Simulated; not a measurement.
# CH4, r2SCAN: a self-consistent calculation at fixed positions

Program: an electronic-structure code (development build), plane waves with its own PAW datasets. The system is an isolated atom, molecule or cluster in a periodic box.

## Input

Lengths are in Å, energies in eV and positions fractional. Keys for the starting density, mixing and convergence are left out.

```yaml
crystal:
  lattice:
    - [12.105149, 0.0, 0.0]
    - [0.0, 12.084373, 0.0]
    - [0.0, 0.0, 12.081982]
  atoms:
    - { symbol: C, position: [0.491109751, 0.501590296, 0.485582037] }
    - { symbol: H, position: [0.505443636, 0.532976407, 0.565717935] }
    - { symbol: H, position: [0.459205259, 0.565803836, 0.434282065] }
    - { symbol: H, position: [0.433450931, 0.434196164, 0.493223001] }
    - { symbol: H, position: [0.566549069, 0.471450806, 0.450181408] }
kpoints:
  mp_grid: { grid: [1, 1, 1], shift: [0.0, 0.0, 0.0] }
magnetization:
  spin_polarized: false
scf:
  occupations: { method: fermi_dirac }
  lower_state_search: "off"
hamiltonian:
  pseudopotentials: { kind: paw }
  xc: r2scan
basis:
  ecutwfc: 500
```

## Result

- Free energy: -316.6570 eV per cell, -63.3314 eV per atom (its zero depends on the PAW datasets)
- Energy extrapolated to zero smearing: -316.6570 eV per cell
- Valence electrons: 8
- k-points at the start of the run: 1
- Spin: not polarised

Electrons near each atom are the smooth valence density's integral over a sphere (radii in Å: C 1.06, H 0.66). The spheres may overlap, only waves up to 11 Å⁻¹ are summed, and the values aren't ionic charges.

| Atom | Electrons |
|---|---|
| C 1 | 4.71 |
| H 2 | 0.92 |
| H 3 | 0.91 |
| H 4 | 0.89 |
| H 5 | 0.90 |

Long-wave Fourier components of the smooth valence density, as its integral over the cell times exp(-iG·r), in electrons:

| h k l | d, Å | Re | Im |
|---|---|---|---|
| 1 0 0 | 12.105 | -7.57 | -0.43 |
| 0 1 0 | 12.084 | -7.57 | 0.06 |
| 0 0 1 | 12.082 | -7.55 | -0.69 |
| 1 1 0 | 8.552 | 7.17 | 0.28 |
| 1 -1 0 | 8.552 | 7.16 | 0.47 |
| 1 0 1 | 8.551 | 7.11 | 1.05 |
| 1 0 -1 | 8.551 | 7.17 | -0.22 |
| 0 1 1 | 8.544 | 7.15 | 0.61 |
| 0 1 -1 | 8.544 | 7.14 | -0.67 |
| 1 1 1 | 6.980 | -6.75 | -0.94 |
| 1 1 -1 | 6.980 | -6.78 | 0.33 |
| 1 -1 1 | 6.980 | -6.74 | -0.96 |
| 1 -1 -1 | 6.980 | -6.80 | 0.12 |
| 2 0 0 | 6.053 | 6.41 | 0.77 |

This state isn't known to be the ground state.
